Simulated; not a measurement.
# FeSe2O8, PBE: a self-consistent calculation at fixed positions

Program: an electronic-structure code (development build), plane waves with its own PAW datasets. The cell is a known structure type with other elements put in, then strained and with its atoms displaced. It was generated, and needn't be a real material.

## Input

Lengths are in Å, energies in eV and positions fractional. Keys for the starting density, mixing and convergence are left out.

```yaml
crystal:
  lattice:
    - [-2.053304, 3.37404, 3.767605]
    - [3.894501, -0.055921, -0.058543]
    - [1.955457, 3.335079, -3.78281]
  atoms:
    - { symbol: Fe, position: [0.011191, 0.014896, 0.998095] }
    - { symbol: Se, position: [0.369363, 0.889786, 0.614817] }
    - { symbol: Se, position: [0.619182, 0.132499, 0.368687] }
    - { symbol: O, position: [0.671311, 0.980638, 0.685354] }
    - { symbol: O, position: [0.32216, 0.005841, 0.319742] }
    - { symbol: O, position: [0.258978, 0.440681, 0.73815] }
    - { symbol: O, position: [0.280271, 0.109677, 0.740264] }
    - { symbol: O, position: [0.755143, 0.919798, 0.268029] }
    - { symbol: O, position: [0.75463, 0.583458, 0.264823] }
    - { symbol: O, position: [0.90016, 0.396639, 0.095436] }
    - { symbol: O, position: [0.104186, 0.594735, 0.903142] }
kpoints:
  mp_grid: { grid: [4, 5, 4], shift: [0.5, 0.5, 0.0] }
magnetization:
  spin_polarized: false
scf:
  occupations: { method: fermi_dirac }
  lower_state_search: "off"
hamiltonian:
  pseudopotentials: { kind: paw }
  xc: pbe
basis:
  ecutwfc: 420
```

## Result

- Free energy: -19897.3806 eV per cell, -1808.8528 eV per atom (its zero depends on the PAW datasets)
- Energy extrapolated to zero smearing: -19897.2904 eV per cell
- Valence electrons: 96
- k-points at the start of the run: 40
- Spin: not polarised

Electrons near each atom are the smooth valence density's integral over a sphere (radii in Å: Fe 1.40, Se 1.40, O 0.95). The spheres may overlap, only waves up to 11 Å⁻¹ are summed, and the values aren't ionic charges.

| Atom | Electrons |
|---|---|
| Fe 1 | 16.36 |
| Se 2 | 22.10 |
| Se 3 | 21.42 |
| O 4 | 6.33 |
| O 5 | 6.59 |
| O 6 | 6.40 |
| O 7 | 6.39 |
| O 8 | 6.35 |
| O 9 | 6.39 |
| O 10 | 5.86 |
| O 11 | 5.87 |

Long-wave Fourier components of the smooth valence density, as its integral over the cell times exp(-iG·r), in electrons:

| h k l | d, Å | Re | Im |
|---|---|---|---|
| 0 0 1 | 5.009 | -2.51 | -0.63 |
| 1 0 0 | 4.984 | -2.23 | -1.72 |
| 1 0 -1 | 3.745 | 6.75 | 0.37 |
| 1 -1 -1 | 3.497 | 29.8 | 1.58 |
| 0 1 0 | 3.411 | 29.7 | -2.24 |
| 1 -1 0 | 3.409 | -15.1 | -1.68 |
| 1 0 1 | 3.353 | 56.7 | -0.60 |
| 0 1 1 | 3.325 | -15.4 | -1.85 |
| 2 -1 -1 | 2.552 | -1.79 | -0.23 |
| 1 -1 -2 | 2.522 | -2.68 | -0.19 |
| 0 0 2 | 2.505 | -6.74 | 1.00 |
| 2 0 0 | 2.492 | -7.09 | 0.53 |
| 0 1 -1 | 2.491 | -3.04 | -0.69 |
| 1 1 0 | 2.452 | -4.36 | -0.59 |

This state isn't known to be the ground state.
